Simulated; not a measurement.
# Zn4Se4Zr2Pt6, a composed functional: a self-consistent calculation at fixed positions

Program: an electronic-structure code (development build), plane waves with its own PAW datasets. The cell is a stack of two films. It was generated, and needn't be a real material.

## Input

Lengths are in Å, energies in eV and positions fractional. Keys for the starting density, mixing and convergence are left out.

```yaml
crystal:
  lattice:
    - [5.81667, 0.010696, -0.070142]
    - [-0.007003, -4.105076, 0.012049]
    - [-0.150697, -0.039537, 12.989253]
  atoms:
    - { symbol: Zn, position: [0.397979, 0.840025, 0.090769] }
    - { symbol: Zn, position: [0.368171, 0.324216, 0.374201] }
    - { symbol: Zn, position: [0.847405, 0.331903, 0.19235] }
    - { symbol: Zn, position: [0.89315, 0.840827, 0.474291] }
    - { symbol: Se, position: [0.769736, 0.836853, 0.102341] }
    - { symbol: Se, position: [0.79595, 0.319035, 0.390121] }
    - { symbol: Se, position: [0.286809, 0.310631, 0.198715] }
    - { symbol: Se, position: [0.264134, 0.866638, 0.465581] }
    - { symbol: Zr, position: [0.497872, 0.225222, 0.706693] }
    - { symbol: Zr, position: [0.047752, 0.189507, 0.916476] }
    - { symbol: Pt, position: [0.003459, 0.214766, 0.725305] }
    - { symbol: Pt, position: [0.529131, 0.234812, 0.941967] }
    - { symbol: Pt, position: [0.761845, 0.735901, 0.612288] }
    - { symbol: Pt, position: [0.235799, 0.738172, 0.81699] }
    - { symbol: Pt, position: [0.293371, 0.751241, 0.629184] }
    - { symbol: Pt, position: [0.771282, 0.674193, 0.815715] }
kpoints:
  mp_grid: { grid: [3, 5, 2], shift: [0.5, 0.5, 0.0] }
magnetization:
  spin_polarized: false
scf:
  occupations: { method: fermi_dirac, width: 0.0523 }
  lower_state_search: "off"
hamiltonian:
  pseudopotentials: { kind: paw }
  xc: { exchange: r2scan, correlation: pbe }
basis:
  ecutwfc: 500
```

## Result

- Free energy: -118813.4944 eV per cell, -7425.8434 eV per atom (its zero depends on the PAW datasets)
- Energy extrapolated to zero smearing: -118813.4718 eV per cell
- Valence electrons: 244
- k-points at the start of the run: 16
- Spin: not polarised

Electrons near each atom are the smooth valence density's integral over a sphere (radii in Å: Zn 1.40, Se 1.40, Zr 1.40, Pt 1.40). The spheres may overlap, only waves up to 11 Å⁻¹ are summed, and the values aren't ionic charges.

| Atom | Electrons |
|---|---|
| Zn 1 | 11.45 |
| Zn 2 | 11.44 |
| Zn 3 | 11.27 |
| Zn 4 | 12.58 |
| Se 5 | 15.34 |
| Se 6 | 15.25 |
| Se 7 | 15.22 |
| Se 8 | 15.74 |
| Zr 9 | 10.13 |
| Zr 10 | 10.06 |
| Pt 11 | 17.23 |
| Pt 12 | 16.89 |
| Pt 13 | 17.42 |
| Pt 14 | 17.30 |
| Pt 15 | 17.56 |
| Pt 16 | 17.14 |

Long-wave Fourier components of the smooth valence density, as its integral over the cell times exp(-iG·r), in electrons:

| h k l | d, Å | Re | Im |
|---|---|---|---|
| 0 0 1 | 12.986 | -6.40 | 31.3 |
| 0 0 2 | 6.493 | -11.7 | -3.79 |
| 1 0 0 | 5.815 | 0.12 | 0.97 |
| 1 0 -1 | 5.355 | -15.3 | -3.00 |
| 1 0 1 | 5.261 | -9.85 | 13.7 |
| 1 0 -2 | 4.384 | -16.3 | 0.48 |
| 0 0 3 | 4.329 | -21.5 | -26.0 |
| 1 0 2 | 4.282 | -8.15 | 10.9 |
| 0 1 0 | 4.105 | 6.51 | 7.26 |
| 0 1 1 | 3.921 | -29.9 | -12.3 |
| 0 1 -1 | 3.908 | 31.8 | -21.5 |
| 1 0 -3 | 3.512 | -27.0 | 10.6 |
| 0 1 2 | 3.479 | 55.7 | 13.8 |
| 0 1 -2 | 3.461 | -6.66 | 35.9 |

This state isn't known to be the ground state.
